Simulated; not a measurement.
# ZrGa3, r2SCAN: a self-consistent calculation at fixed positions

Program: an electronic-structure code (development build), plane waves with its own PAW datasets. The cell is a slab in vacuum. It was generated, and needn't be a real material.

## Input

Lengths are in Å, energies in eV and positions fractional. Keys for the starting density, mixing and convergence are left out.

```yaml
crystal:
  lattice:
    - [4.100078, 0.0, 0.0]
    - [0.011419, 5.802093, 0.0]
    - [0.0, 0.0, 18.90263689]
  atoms:
    - { symbol: Zr, position: [0.937894, 0.868413, 0.44967271] }
    - { symbol: Ga, position: [0.54634, 0.651963, 0.55032729] }
    - { symbol: Ga, position: [0.432888, 0.120858, 0.52678787] }
    - { symbol: Ga, position: [0.92846, 0.397731, 0.48222266] }
kpoints:
  mp_grid: { grid: [5, 3, 1], shift: [0.0, 0.5, 0.0] }
magnetization:
  spin_polarized: false
scf:
  occupations: { method: gaussian, width: 0.0697 }
  lower_state_search: "off"
hamiltonian:
  pseudopotentials: { kind: paw }
  xc: r2scan
efield:
  axis: 3
  dipole_correction: true
  amplitude: 0.244
basis:
  ecutwfc: 500
```

## Result

- Free energy: -15562.5785 eV per cell, -3890.6446 eV per atom (its zero depends on the PAW datasets)
- Energy extrapolated to zero smearing: -15562.5719 eV per cell
- Valence electrons: 51
- k-points at the start of the run: 8
- Spin: not polarised

Electrons near each atom are the smooth valence density's integral over a sphere (radii in Å: Zr 1.40, Ga 1.40). The spheres may overlap, only waves up to 11 Å⁻¹ are summed, and the values aren't ionic charges.

| Atom | Electrons |
|---|---|
| Zr 1 | 9.81 |
| Ga 2 | 11.83 |
| Ga 3 | 11.87 |
| Ga 4 | 11.97 |

Long-wave Fourier components of the smooth valence density, as its integral over the cell times exp(-iG·r), in electrons:

| h k l | d, Å | Re | Im |
|---|---|---|---|
| 0 0 1 | 18.903 | -48.8 | 1.06 |
| 0 0 2 | 9.451 | 42.8 | -2.18 |
| 0 0 3 | 6.301 | -34.2 | 3.29 |
| 0 1 0 | 5.802 | -1.14 | 1.48 |
| 0 1 1 | 5.547 | 0.94 | -2.31 |
| 0 1 -1 | 5.547 | 1.48 | 0.72 |
| 0 1 2 | 4.945 | -0.81 | 1.46 |
| 0 1 -2 | 4.945 | -1.93 | -3.64 |
| 0 0 4 | 4.726 | 24.7 | -4.21 |
| 0 1 3 | 4.268 | 0.71 | 0.93 |
| 0 1 -3 | 4.268 | 2.39 | 6.51 |
| 1 0 0 | 4.100 | -2.96 | 6.19 |
| 1 0 1 | 4.007 | 3.88 | -13.6 |
| 1 0 -1 | 4.007 | 1.63 | 1.82 |

This state isn't known to be the ground state.
